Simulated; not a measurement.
# Ag3Sn3Lu3, a composed functional: a self-consistent calculation at fixed positions

Program: an electronic-structure code (development build), plane waves with its own PAW datasets. The cell is a known structure type with other elements put in, then strained and with its atoms displaced. It was generated, and needn't be a real material.

## Input

Lengths are in Å, energies in eV and positions fractional. Keys for the starting density, mixing and convergence are left out.

```yaml
crystal:
  lattice:
    - [2.42887, 4.208288, -8.9e-05]
    - [-2.428614, 4.208141, 8.0e-05]
    - [-0.000385, -1.1e-05, 11.023537]
  atoms:
    - { symbol: Ag, position: [0.326868, 0.357899, 0.177641] }
    - { symbol: Ag, position: [0.348468, 0.358266, 0.814503] }
    - { symbol: Sn, position: [0.312486, 0.395229, 0.467064] }
    - { symbol: Lu, position: [0.043018, 0.956965, 0.343121] }
    - { symbol: Lu, position: [0.069152, 0.975131, 0.64923] }
    - { symbol: Lu, position: [0.000105, 0.965619, 0.984391] }
    - { symbol: Ag, position: [0.628305, 0.732041, 0.513545] }
    - { symbol: Sn, position: [0.683989, 0.664426, 0.130897] }
    - { symbol: Sn, position: [0.740956, 0.678867, 0.855137] }
kpoints:
  mp_grid: { grid: [3, 3, 1], shift: [0, 0, 0] }
magnetization:
  spin_polarized: false
scf:
  occupations: { method: cold, width: 0.0529 }
hamiltonian:
  pseudopotentials: { kind: paw }
  xc: { preset: r2scan0, exx: 0.187 }
basis:
  ecutwfc: 500
```

## Result

The hybrid ran on the mesh above. Its free energy and density were then corrected to a 4×4×2 mesh, by adding the change that an r2SCAN run showed between the two meshes.

- Free energy: -85148.9240 eV per cell, -9460.9916 eV per atom (its zero depends on the PAW datasets)
- Valence electrons: 174
- k-points at the start of the run: 5
- Spin: not polarised

Electrons near each atom are the smooth valence density's integral over a sphere (radii in Å: Ag 1.40, Sn 1.40, Lu 1.40). The spheres may overlap, only waves up to 11 Å⁻¹ are summed, and the values aren't ionic charges.

| Atom | Electrons |
|---|---|
| Ag 1 | 18.10 |
| Ag 2 | 18.14 |
| Sn 3 | 12.39 |
| Lu 4 | 22.74 |
| Lu 5 | 22.68 |
| Lu 6 | 22.78 |
| Ag 7 | 18.18 |
| Sn 8 | 12.31 |
| Sn 9 | 12.40 |

Long-wave Fourier components of the smooth valence density, as the integral over the cell of the density times exp(-iG·r), in electrons:

| h k l | d, Å | Re | Im |
|---|---|---|---|
| 0 0 1 | 11.024 | -2.38 | 1.64 |
| 0 0 2 | 5.512 | 8.02 | 4.01 |
| 1 1 0 | 4.208 | 21.1 | 12.4 |
| 1 0 0 | 4.207 | 22.3 | -18.6 |
| 0 1 0 | 4.207 | 19.8 | 16.2 |
| 1 1 -1 | 3.932 | -8.23 | 13.0 |
| 1 1 1 | 3.932 | -0.58 | 11.9 |
| 1 0 -1 | 3.931 | 5.50 | 6.74 |
| 1 0 1 | 3.931 | 0.61 | 9.15 |
| 0 1 1 | 3.930 | -8.97 | -4.16 |
| 0 1 -1 | 3.930 | -5.66 | -10.9 |
| 0 0 3 | 3.675 | -10.9 | 1.99 |
| 1 1 -2 | 3.345 | 16.1 | -15.5 |
| 1 1 2 | 3.345 | -11.0 | -8.89 |

This state isn't known to be the ground state.
